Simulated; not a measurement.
# Se4As4Nd4, PBE: a self-consistent calculation at fixed positions

Program: an electronic-structure code (development build), plane waves with its own PAW datasets. The cell matches entry 7222850 of the Crystallography Open Database, at 1.022 times its volume per atom.

## Input

Lengths are in Å, energies in eV and positions fractional. Keys for the starting density, mixing and convergence are left out.

```yaml
crystal:
  lattice:
    - [4.065554, 0.0, 0.0]
    - [0.0, 4.066058, 0.0]
    - [0.0, 0.0, 17.775088]
  atoms:
    - { symbol: Se, position: [0.248, 0.7465, 0.18591] }
    - { symbol: Se, position: [0.252, 0.7535, 0.68591] }
    - { symbol: Se, position: [0.752, 0.2535, 0.81409] }
    - { symbol: Se, position: [0.748, 0.2465, 0.31409] }
    - { symbol: As, position: [0.2362, 0.2638, 0.99997] }
    - { symbol: As, position: [0.2638, 0.2362, 0.49997] }
    - { symbol: As, position: [0.7638, 0.7362, 3.0e-05] }
    - { symbol: As, position: [0.7362, 0.7638, 0.50003] }
    - { symbol: Nd, position: [0.2454, 0.7444, 0.35971] }
    - { symbol: Nd, position: [0.2546, 0.7556, 0.85971] }
    - { symbol: Nd, position: [0.7546, 0.2556, 0.64029] }
    - { symbol: Nd, position: [0.7454, 0.2444, 0.14029] }
kpoints:
  mp_grid: { grid: [5, 5, 1], shift: [0.0, 0.0, 0.0] }
magnetization:
  spin_polarized: false
scf:
  occupations: { method: fermi_dirac, width: 0.0583 }
  lower_state_search: "off"
hamiltonian:
  pseudopotentials: { kind: paw }
  xc: pbe
basis:
  ecutwfc: 420
```

## Result

- Free energy: -70634.8084 eV per cell, -5886.2340 eV per atom (its zero depends on the PAW datasets)
- Energy extrapolated to zero smearing: -70634.2410 eV per cell
- Valence electrons: 180
- k-points at the start of the run: 13
- Spin: not polarised

Electrons near each atom are the smooth valence density's integral over a sphere (radii in Å: Se 1.40, As 1.40, Nd 1.40). The spheres may overlap, only waves up to 11 Å⁻¹ are summed, and the values aren't ionic charges.

| Atom | Electrons |
|---|---|
| Se 1 | 15.09 |
| Se 2 | 15.09 |
| Se 3 | 15.09 |
| Se 4 | 15.09 |
| As 5 | 13.88 |
| As 6 | 13.88 |
| As 7 | 13.88 |
| As 8 | 13.88 |
| Nd 9 | 11.47 |
| Nd 10 | 11.47 |
| Nd 11 | 11.47 |
| Nd 12 | 11.47 |

Long-wave Fourier components of the smooth valence density, as its integral over the cell times exp(-iG·r), in electrons:

| h k l | d, Å | Re | Im |
|---|---|---|---|
| 0 0 2 | 8.887 | 5.04 | 0.00 |
| 0 0 4 | 4.444 | 11.6 | 0.00 |
| 0 1 1 | 3.964 | -3.72 | 0.00 |
| 0 1 -1 | 3.964 | -3.72 | 0.00 |
| 1 0 1 | 3.963 | 3.67 | 0.00 |
| 1 0 -1 | 3.963 | 3.67 | 0.00 |
| 0 1 2 | 3.697 | 3.48 | 0.00 |
| 0 1 -2 | 3.697 | -3.48 | 0.00 |
| 1 0 2 | 3.697 | -3.45 | 0.00 |
| 1 0 -2 | 3.697 | 3.45 | 0.00 |
| 0 1 3 | 3.353 | -3.68 | 0.00 |
| 0 1 -3 | 3.353 | -3.68 | 0.00 |
| 1 0 3 | 3.352 | 3.93 | 0.00 |
| 1 0 -3 | 3.352 | 3.93 | 0.00 |

This state isn't known to be the ground state.
